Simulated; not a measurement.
# Ag2As2Sc2, a composed functional: a self-consistent calculation at fixed positions

Program: an electronic-structure code (development build), plane waves with its own PAW datasets. The cell is a known structure type with other elements put in, at an estimated volume. It was generated, and needn't be a real material.

## Input

Lengths are in Å, energies in eV and positions fractional. Keys for the starting density, mixing and convergence are left out.

```yaml
crystal:
  lattice:
    - [2.174867, 3.766975, 0.0]
    - [-2.174867, 3.766975, 0.0]
    - [0.0, 0.0, 8.252533]
  atoms:
    - { symbol: Ag, position: [0.0, 0.0, 0.0] }
    - { symbol: Ag, position: [0.0, 0.0, 0.5] }
    - { symbol: As, position: [0.3333, 0.3334, 0.75] }
    - { symbol: As, position: [0.6666, 0.6667, 0.25] }
    - { symbol: Sc, position: [0.3333, 0.3334, 0.25] }
    - { symbol: Sc, position: [0.6666, 0.6667, 0.75] }
kpoints:
  mp_grid: { grid: [5, 5, 2], shift: [0.0, 0.0, 0.0] }
magnetization:
  spin_polarized: false
scf:
  occupations: { method: fermi_dirac }
  lower_state_search: "off"
hamiltonian:
  pseudopotentials: { kind: paw }
  xc: { exchange: { rpw86: 0.5, rpbe: 0.5 }, correlation: pbe }
basis:
  ecutwfc: 420
```

## Result

- Free energy: -29283.2738 eV per cell, -4880.5456 eV per atom (its zero depends on the PAW datasets)
- Energy extrapolated to zero smearing: -29283.2243 eV per cell
- Valence electrons: 90
- k-points at the start of the run: 18
- Spin: not polarised

Electrons near each atom are the smooth valence density's integral over a sphere (radii in Å: Ag 1.40, As 1.40, Sc 1.40). The spheres may overlap, only waves up to 11 Å⁻¹ are summed, and the values aren't ionic charges.

| Atom | Electrons |
|---|---|
| Ag 1 | 17.93 |
| Ag 2 | 17.93 |
| As 3 | 14.23 |
| As 4 | 14.23 |
| Sc 5 | 9.66 |
| Sc 6 | 9.66 |

Long-wave Fourier components of the smooth valence density, as its integral over the cell times exp(-iG·r), in electrons:

| h k l | d, Å | Re | Im |
|---|---|---|---|
| 0 0 2 | 4.126 | -9.53 | 0.00 |
| 0 1 0 | 3.767 | 10.1 | 0.01 |
| 1 0 0 | 3.767 | 10.1 | -0.01 |
| 1 1 0 | 3.767 | 10.1 | 0.00 |
| 0 1 1 | 3.427 | 6.94 | 0.00 |
| 0 1 -1 | 3.427 | -6.94 | 0.00 |
| 1 0 1 | 3.427 | 6.94 | 0.00 |
| 1 0 -1 | 3.427 | -6.94 | 0.00 |
| 1 1 1 | 3.427 | -6.94 | 0.00 |
| 1 1 -1 | 3.427 | 6.94 | 0.00 |
| 0 1 2 | 2.782 | 39.4 | 0.00 |
| 0 1 -2 | 2.782 | 39.4 | 0.00 |
| 1 0 2 | 2.782 | 39.4 | 0.00 |
| 1 0 -2 | 2.782 | 39.4 | 0.00 |

This state isn't known to be the ground state.
